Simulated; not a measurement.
# Y4O8Cu4, PBEsol: a self-consistent calculation at fixed positions

Program: an electronic-structure code (development build), plane waves with its own PAW datasets. The cell matches entry 1531596 of the Crystallography Open Database, at 0.984 times its volume per atom.

## Input

Lengths are in Å, energies in eV and positions fractional. Keys for the starting density, mixing and convergence are left out.

```yaml
crystal:
  lattice:
    - [3.52017508, 0.0, 11.34330586]
    - [-1.76008754, 3.04855697, 0.0]
    - [3.52017508, 0.0, -11.34330586]
  atoms:
    - { symbol: "Y", position: [0.0, 0.0, 0.0], spin: 0.0 }
    - { symbol: "Y", position: [0.5, 0.0, 0.5], spin: 0.0 }
    - { symbol: "Y", position: [0.25, 0.0, 0.75], spin: 0.0 }
    - { symbol: "Y", position: [0.75, 0.0, 0.25], spin: 0.0 }
    - { symbol: O, position: [0.2119, 0.6667, 0.1214], spin: 0.0 }
    - { symbol: O, position: [0.7119, 0.6667, 0.6214], spin: 0.0 }
    - { symbol: O, position: [0.12855, 0.3333, 0.53805], spin: 0.0 }
    - { symbol: O, position: [0.62855, 0.3333, 0.03805], spin: 0.0 }
    - { symbol: O, position: [0.3714, 0.6667, 0.9619], spin: 0.0 }
    - { symbol: O, position: [0.8714, 0.6667, 0.4619], spin: 0.0 }
    - { symbol: O, position: [0.2881, 0.3334, 0.3786], spin: 0.0 }
    - { symbol: O, position: [0.7881, 0.3334, 0.8786], spin: 0.0 }
    - { symbol: Cu, position: [0.29165, 0.6667, 0.04165], spin: 1.0 }
    - { symbol: Cu, position: [0.79165, 0.6667, 0.54165], spin: 1.0 }
    - { symbol: Cu, position: [0.2083, 0.3333, 0.4583], spin: 1.0 }
    - { symbol: Cu, position: [0.7083, 0.3333, 0.9583], spin: 1.0 }
kpoints:
  mp_grid: { grid: [3, 6, 3], shift: [0.0, 0.5, 0.0] }
magnetization:
  spin_polarized: true
scf:
  occupations: { method: methfessel_paxton, width: 0.0871 }
hamiltonian:
  pseudopotentials: { kind: paw }
  xc: pbesol
basis:
  ecutwfc: 420
```

## Result

- Free energy: -46040.2461 eV per cell, -2877.5154 eV per atom (its zero depends on the PAW datasets)
- Energy extrapolated to zero smearing: -46040.2461 eV per cell
- Valence electrons: 168
- k-points at the start of the run: 27
- Spin: collinear, with every site's spin moment under 0.01 μB

Electrons near each atom are the smooth valence density's integral over a sphere (radii in Å: Y 1.40, O 0.95, Cu 1.40). The spheres may overlap, only waves up to 11 Å⁻¹ are summed, and the values aren't ionic charges.

| Atom | Electrons |
|---|---|
| Y 1 | 9.07 |
| Y 2 | 9.07 |
| Y 3 | 9.07 |
| Y 4 | 9.07 |
| O 5 | 5.74 |
| O 6 | 5.74 |
| O 7 | 5.74 |
| O 8 | 5.74 |
| O 9 | 5.74 |
| O 10 | 5.74 |
| O 11 | 5.74 |
| O 12 | 5.74 |
| Cu 13 | 19.11 |
| Cu 14 | 19.11 |
| Cu 15 | 19.11 |
| Cu 16 | 19.11 |

Long-wave Fourier components of the smooth valence density, as its integral over the cell times exp(-iG·r), in electrons:

| h k l | d, Å | Re | Im |
|---|---|---|---|
| 2 0 -2 | 5.672 | -16.8 | 0.00 |
| 1 0 1 | 3.049 | -26.1 | -0.01 |
| 1 -1 1 | 3.049 | -26.1 | -0.01 |
| 0 1 0 | 3.049 | -26.1 | 0.00 |
| 0 0 2 | 2.944 | 66.4 | 0.02 |
| 0 1 -2 | 2.944 | -66.4 | 0.02 |
| 2 0 0 | 2.944 | -66.4 | -0.02 |
| 2 -1 0 | 2.944 | 66.4 | 0.02 |
| 1 1 -1 | 2.944 | 66.4 | 0.00 |
| 1 -1 -1 | 2.944 | -66.4 | -0.01 |
| 4 0 -4 | 2.836 | 54.5 | 0.00 |
| 1 0 -3 | 2.685 | 39.0 | 0.00 |
| 1 1 -3 | 2.685 | 39.0 | -0.01 |
| 3 0 -1 | 2.685 | 39.0 | 0.01 |

This state isn't known to be the ground state.
